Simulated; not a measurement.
# Si4O12Ni4, PBE +U: a self-consistent calculation at fixed positions

Program: an electronic-structure code (development build), plane waves with its own PAW datasets. The cell is a known structure type with other elements put in, at an estimated volume. It was generated, and needn't be a real material.

## Input

Lengths are in Å, energies in eV and positions fractional. Keys for the starting density, mixing and convergence are left out.

```yaml
crystal:
  lattice:
    - [0.0, 8.3728748, 0.0]
    - [-2.41704364, 1.39547913, 5.04585402]
    - [2.41704364, 1.39547913, 5.04585402]
  atoms:
    - { symbol: Si, position: [0.375, 0.875, 0.875], spin: 0.0 }
    - { symbol: Si, position: [0.875, 0.375, 0.375], spin: 0.0 }
    - { symbol: Si, position: [0.125, 0.625, 0.625], spin: 0.0 }
    - { symbol: Si, position: [0.625, 0.125, 0.125], spin: 0.0 }
    - { symbol: O, position: [0.225, 0.025, 0.725], spin: 0.0 }
    - { symbol: O, position: [0.725, 0.525, 0.225], spin: 0.0 }
    - { symbol: O, position: [0.375, 0.575, 0.175], spin: 0.0 }
    - { symbol: O, position: [0.875, 0.075, 0.675], spin: 0.0 }
    - { symbol: O, position: [0.025, 0.525, 0.225], spin: 0.0 }
    - { symbol: O, position: [0.525, 0.025, 0.725], spin: 0.0 }
    - { symbol: O, position: [0.275, 0.475, 0.775], spin: 0.0 }
    - { symbol: O, position: [0.775, 0.975, 0.275], spin: 0.0 }
    - { symbol: O, position: [0.125, 0.925, 0.325], spin: 0.0 }
    - { symbol: O, position: [0.625, 0.425, 0.825], spin: 0.0 }
    - { symbol: O, position: [0.475, 0.975, 0.275], spin: 0.0 }
    - { symbol: O, position: [0.975, 0.475, 0.775], spin: 0.0 }
    - { symbol: Ni, position: [0.0, 0.0, 0.0], spin: 2.0 }
    - { symbol: Ni, position: [0.5, 0.5, 0.5], spin: 2.0 }
    - { symbol: Ni, position: [0.25, 0.25, 0.25], spin: -2.0 }
    - { symbol: Ni, position: [0.75, 0.75, 0.75], spin: -2.0 }
kpoints:
  mp_grid: { grid: [3, 4, 4], shift: [0.5, 0.5, 0.5] }
magnetization:
  spin_polarized: true
scf:
  occupations: { method: fermi_dirac }
hamiltonian:
  pseudopotentials: { kind: paw }
  xc: pbe
  hubbard:
    projectors: all-electron-ortho-atomic
    sites: [{ species: Ni, l: d, u_eff: 4.83 }]
basis:
  ecutwfc: 420
```

## Result

- Free energy: -32703.8082 eV per cell, -1635.1904 eV per atom (its zero depends on the PAW datasets)
- Energy extrapolated to zero smearing: -32703.8082 eV per cell
- Valence electrons: 160
- k-points at the start of the run: 24
- Spin: collinear
- Total spin moment of the cell: about 0.0 μB

Electrons near each atom are the smooth valence density's integral over a sphere (radii in Å: Si 1.40, O 0.95, Ni 1.38). The spheres may overlap, only waves up to 11 Å⁻¹ are summed, and the values aren't ionic charges. The spin moments are the program's own, from other spheres that don't overlap.

| Atom | Electrons | Spin moment, μB |
|---|---|---|
| Si 1 | 8.90 | 0.00 |
| Si 2 | 8.90 | 0.00 |
| Si 3 | 8.90 | 0.00 |
| Si 4 | 8.90 | 0.00 |
| O 5 | 5.97 | 0.00 |
| O 6 | 5.97 | 0.00 |
| O 7 | 5.97 | 0.00 |
| O 8 | 5.97 | 0.00 |
| O 9 | 5.97 | 0.00 |
| O 10 | 5.97 | 0.00 |
| O 11 | 5.97 | 0.00 |
| O 12 | 5.97 | 0.00 |
| O 13 | 5.97 | 0.00 |
| O 14 | 5.97 | 0.00 |
| O 15 | 5.97 | 0.00 |
| O 16 | 5.97 | 0.00 |
| Ni 17 | 17.35 | 1.72 |
| Ni 18 | 17.35 | 1.72 |
| Ni 19 | 17.35 | -1.72 |
| Ni 20 | 17.35 | -1.72 |

Long-wave Fourier components of the smooth valence density, as its integral over the cell times exp(-iG·r), in electrons:

| h k l | d, Å | Re | Im |
|---|---|---|---|
| 1 -1 0 | 3.663 | 44.4 | 0.00 |
| 1 0 -1 | 3.663 | 44.4 | 0.00 |
| 2 1 1 | 3.663 | 44.4 | 0.00 |
| 1 2 1 | 2.807 | 62.0 | 0.00 |
| 1 1 2 | 2.807 | 62.0 | 0.00 |
| 2 -1 -1 | 2.807 | 62.0 | 0.00 |
| 0 2 2 | 2.523 | -1.78 | 0.00 |
| 0 1 -1 | 2.417 | 27.3 | 0.00 |
| 3 0 1 | 2.417 | 27.3 | 0.00 |
| 3 1 0 | 2.417 | 27.3 | 0.00 |
| 0 0 2 | 2.180 | -34.2 | 0.00 |
| 0 2 0 | 2.180 | 34.2 | 0.00 |
| 3 0 -1 | 2.180 | 34.2 | 0.00 |
| 3 -1 0 | 2.180 | -34.2 | 0.00 |

This state isn't known to be the ground state.
